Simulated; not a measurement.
# LiBa2OsF6, a composed functional: a self-consistent calculation at fixed positions

Program: an electronic-structure code (development build), plane waves with its own PAW datasets. The cell is a known structure type with other elements put in, then strained and with its atoms displaced. It was generated, and needn't be a real material.

## Input

Lengths are in Å, energies in eV and positions fractional. Keys for the starting density, mixing and convergence are left out.

```yaml
crystal:
  lattice:
    - [-0.007929, 4.229537, 4.185933]
    - [4.239515, -0.004299, 4.182303]
    - [4.249663, 4.236056, -0.014447]
  atoms:
    - { symbol: Li, position: [0.477914, 0.487329, 0.503633] }
    - { symbol: Ba, position: [0.247084, 0.234946, 0.293943] }
    - { symbol: Ba, position: [0.773971, 0.733541, 0.753239] }
    - { symbol: Os, position: [0.988689, 0.0311, 0.999587] }
    - { symbol: F, position: [0.777151, 0.227925, 0.255583] }
    - { symbol: F, position: [0.236591, 0.747399, 0.244163] }
    - { symbol: F, position: [0.222377, 0.743533, 0.812835] }
    - { symbol: F, position: [0.737159, 0.256021, 0.757049] }
    - { symbol: F, position: [0.245521, 0.227274, 0.752392] }
    - { symbol: F, position: [0.790039, 0.762351, 0.205721] }
kpoints:
  mp_grid: { grid: [4, 4, 4], shift: [0.0, 0.0, 0.5] }
magnetization:
  spin_polarized: false
scf:
  occupations: { method: cold, width: 0.0202 }
  lower_state_search: "off"
hamiltonian:
  pseudopotentials: { kind: paw }
  xc: { exchange: r2scan, correlation: pbesol }
basis:
  ecutwfc: 500
```

## Result

- Free energy: -28440.4706 eV per cell, -2844.0471 eV per atom (its zero depends on the PAW datasets)
- Energy extrapolated to zero smearing: -28440.4705 eV per cell
- Valence electrons: 81
- k-points at the start of the run: 32
- Spin: not polarised

Electrons near each atom are the smooth valence density's integral over a sphere (radii in Å: Li 1.40, Ba 1.40, Os 1.40, F 0.96). The spheres may overlap, only waves up to 11 Å⁻¹ are summed, and the values aren't ionic charges.

| Atom | Electrons |
|---|---|
| Li 1 | 2.75 |
| Ba 2 | 7.36 |
| Ba 3 | 7.36 |
| Os 4 | 15.51 |
| F 5 | 6.82 |
| F 6 | 6.76 |
| F 7 | 6.78 |
| F 8 | 6.76 |
| F 9 | 6.85 |
| F 10 | 6.80 |

Long-wave Fourier components of the smooth valence density, as its integral over the cell times exp(-iG·r), in electrons:

| h k l | d, Å | Re | Im |
|---|---|---|---|
| 0 0 1 | 4.890 | 13.5 | 0.10 |
| 1 0 0 | 4.880 | 15.5 | 0.37 |
| 0 1 0 | 4.875 | 11.8 | -2.60 |
| 1 1 1 | 4.868 | 13.9 | -1.99 |
| 0 1 1 | 4.248 | 15.6 | 1.76 |
| 1 0 1 | 4.235 | 15.4 | 0.12 |
| 1 1 0 | 4.191 | 15.7 | 1.61 |
| 1 1 2 | 3.000 | 7.12 | 2.37 |
| 1 -1 0 | 2.999 | 6.53 | -0.23 |
| 1 0 -1 | 2.990 | 8.08 | 2.74 |
| 0 1 -1 | 2.983 | 5.97 | 4.42 |
| 1 2 1 | 2.977 | 6.37 | -2.40 |
| 2 1 1 | 2.975 | 6.71 | -3.41 |
| 0 1 2 | 2.562 | 6.14 | 0.00 |

This state isn't known to be the ground state.
